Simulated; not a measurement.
# Sr11S12, r2SCAN: a self-consistent calculation at fixed positions

Program: an electronic-structure code (development build), plane waves with its own PAW datasets. The cell is a crystal's, with a point defect. It was generated, and needn't be a real material.

## Input

Lengths are in Å, energies in eV and positions fractional. Keys for the starting density, mixing and convergence are left out.

```yaml
crystal:
  lattice:
    - [0.0, 5.98714633, 5.98714633]
    - [5.98714633, 0.0, 5.98714633]
    - [8.98071949, 8.98071949, 0.0]
  atoms:
    - { symbol: Sr, position: [0.0, 0.0, 0.333333333] }
    - { symbol: Sr, position: [0.0, 0.0, 0.666666667] }
    - { symbol: Sr, position: [0.0, 0.5, 0.0] }
    - { symbol: Sr, position: [0.0, 0.5, 0.333333333] }
    - { symbol: Sr, position: [0.0, 0.5, 0.666666667] }
    - { symbol: Sr, position: [0.5, 0.0, 0.0] }
    - { symbol: Sr, position: [0.5, 0.0, 0.333333333] }
    - { symbol: Sr, position: [0.5, 0.0, 0.666666667] }
    - { symbol: Sr, position: [0.5, 0.5, 0.0] }
    - { symbol: Sr, position: [0.5, 0.5, 0.333333333] }
    - { symbol: Sr, position: [0.5, 0.5, 0.666666667] }
    - { symbol: S, position: [0.25, 0.25, 0.166666667] }
    - { symbol: S, position: [0.25, 0.25, 0.5] }
    - { symbol: S, position: [0.25, 0.25, 0.833333333], spin: 0.3333 }
    - { symbol: S, position: [0.25, 0.75, 0.166666667], spin: 0.3333 }
    - { symbol: S, position: [0.25, 0.75, 0.5] }
    - { symbol: S, position: [0.25, 0.75, 0.833333333], spin: 0.3333 }
    - { symbol: S, position: [0.75, 0.25, 0.166666667], spin: 0.3333 }
    - { symbol: S, position: [0.75, 0.25, 0.5] }
    - { symbol: S, position: [0.75, 0.25, 0.833333333], spin: 0.3333 }
    - { symbol: S, position: [0.75, 0.75, 0.166666667], spin: 0.3333 }
    - { symbol: S, position: [0.75, 0.75, 0.5] }
    - { symbol: S, position: [0.75, 0.75, 0.833333333] }
kpoints:
  mp_grid: { grid: [3, 3, 2], shift: [0.5, 0.5, 0.5] }
magnetization:
  spin_polarized: true
scf:
  occupations: { method: fermi_dirac, width: 0.0268 }
hamiltonian:
  pseudopotentials: { kind: paw }
  xc: r2scan
basis:
  ecutwfc: 500
```

## Result

- Free energy: -50026.7586 eV per cell, -2175.0765 eV per atom (its zero depends on the PAW datasets)
- Energy extrapolated to zero smearing: -50026.7439 eV per cell
- Valence electrons: 182
- k-points at the start of the run: 6
- Spin: collinear
- Total spin moment of the cell: about 2.0 μB

Electrons near each atom are the smooth valence density's integral over a sphere (radii in Å: Sr 1.40, S 1.32). The spheres may overlap, only waves up to 11 Å⁻¹ are summed, and the values aren't ionic charges. The spin moments are the program's own, from other spheres that don't overlap.

| Atom | Electrons | Spin moment, μB |
|---|---|---|
| Sr 1 | 8.03 | 0.00 |
| Sr 2 | 8.03 | 0.00 |
| Sr 3 | 8.03 | 0.00 |
| Sr 4 | 8.03 | 0.00 |
| Sr 5 | 8.03 | 0.00 |
| Sr 6 | 8.03 | 0.00 |
| Sr 7 | 8.03 | 0.00 |
| Sr 8 | 8.03 | 0.00 |
| Sr 9 | 8.03 | 0.00 |
| Sr 10 | 8.04 | 0.02 |
| Sr 11 | 8.04 | 0.02 |
| S 12 | 5.40 | 0.02 |
| S 13 | 5.40 | 0.03 |
| S 14 | 5.29 | 0.25 |
| S 15 | 5.29 | 0.25 |
| S 16 | 5.39 | 0.05 |
| S 17 | 5.29 | 0.25 |
| S 18 | 5.29 | 0.25 |
| S 19 | 5.39 | 0.05 |
| S 20 | 5.29 | 0.25 |
| S 21 | 5.29 | 0.25 |
| S 22 | 5.40 | 0.03 |
| S 23 | 5.40 | 0.02 |

Long-wave Fourier components of the smooth valence density, as its integral over the cell times exp(-iG·r), in electrons:

| h k l | d, Å | Re | Im |
|---|---|---|---|
| 0 0 1 | 10.370 | -9.06 | 0.00 |
| 1 1 1 | 7.333 | -8.34 | 0.00 |
| 0 1 0 | 6.913 | -8.18 | 0.00 |
| 1 0 0 | 6.913 | -8.18 | 0.00 |
| 0 1 1 | 6.913 | -8.20 | 0.00 |
| 1 0 1 | 6.913 | -8.20 | 0.00 |
| 1 1 0 | 5.987 | -7.78 | 0.00 |
| 1 1 2 | 5.987 | -7.71 | 0.00 |
| 0 0 2 | 5.185 | -7.16 | 0.00 |
| 0 1 -1 | 5.030 | -7.01 | 0.00 |
| 1 0 -1 | 5.030 | -7.01 | 0.00 |
| 0 1 2 | 5.030 | -7.10 | 0.00 |
| 1 0 2 | 5.030 | -7.10 | 0.00 |
| 1 -1 0 | 4.234 | -6.27 | 0.00 |

This state isn't known to be the ground state.
